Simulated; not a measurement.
# CeNaS2, revPBE with spin-orbit coupling: a self-consistent calculation at fixed positions

Program: an electronic-structure code (development build), plane waves with its own PAW datasets. The cell is a known structure type with other elements put in, then strained and with its atoms displaced. It was generated, and needn't be a real material.

## Input

Lengths are in Å, energies in eV and positions fractional. Keys for the starting density, mixing and convergence are left out.

```yaml
crystal:
  lattice:
    - [1.811378, 3.171538, 0.015219]
    - [-1.810977, 3.171306, -0.028519]
    - [-1.724618, 1.041835, 7.195006]
  atoms:
    - { symbol: Ce, position: [0.011271, 0.010119, 0.995901], spin: 1, spin_axis: [-0.23082, 0.13944, 0.96295] }
    - { symbol: Na, position: [0.497942, 0.980565, 0.501155] }
    - { symbol: S, position: [0.318783, 0.47095, 0.80814] }
    - { symbol: S, position: [0.717495, 0.574983, 0.177103] }
kpoints:
  mp_grid: { grid: [6, 6, 3], shift: [0.5, 0.5, 0.5] }
magnetization:
  noncollinear: true
  spin_orbit: true
scf:
  occupations: { method: fermi_dirac }
hamiltonian:
  pseudopotentials: { kind: paw_fr }
  xc: revpbe
basis:
  ecutwfc: 420
```

## Result

- Free energy: -9889.6444 eV per cell, -2472.4111 eV per atom (its zero depends on the PAW datasets)
- Energy extrapolated to zero smearing: -9889.5686 eV per cell
- Valence electrons: 33
- k-points at the start of the run: 108
- Spin: spinor wavefunctions, with every site's spin moment under 0.01 μB

Electrons near each atom are the smooth valence density's integral over a sphere (radii in Å: Ce 1.40, Na 1.40, S 1.32). The spheres may overlap, only waves up to 11 Å⁻¹ are summed, and the values aren't ionic charges.

| Atom | Electrons |
|---|---|
| Ce 1 | 9.96 |
| Na 2 | 8.20 |
| S 3 | 5.70 |
| S 4 | 5.72 |

Long-wave Fourier components of the smooth valence density, as its integral over the cell times exp(-iG·r), in electrons:

| h k l | d, Å | Re | Im |
|---|---|---|---|
| 0 0 1 | 7.218 | 5.94 | 0.52 |
| 0 0 2 | 3.609 | 8.36 | -0.25 |
| 1 1 0 | 3.140 | -1.83 | -1.56 |
| 1 0 0 | 3.121 | -3.68 | -0.23 |
| 0 1 1 | 3.102 | -2.33 | -0.91 |
| 1 1 1 | 3.040 | 6.37 | 1.43 |
| 0 1 0 | 3.039 | 6.19 | 1.28 |
| 1 0 -1 | 3.005 | 5.96 | 0.56 |
| 1 0 1 | 2.742 | 13.6 | -0.36 |
| 1 1 -1 | 2.741 | 14.2 | -0.97 |
| 0 1 2 | 2.692 | 13.9 | 0.44 |
| 0 1 -1 | 2.573 | -5.39 | -0.60 |
| 1 1 2 | 2.554 | -5.60 | -0.55 |
| 1 0 -2 | 2.522 | -4.73 | -0.19 |

This state isn't known to be the ground state. An open f shell has many self-consistent states, and a run often ends in a higher one.
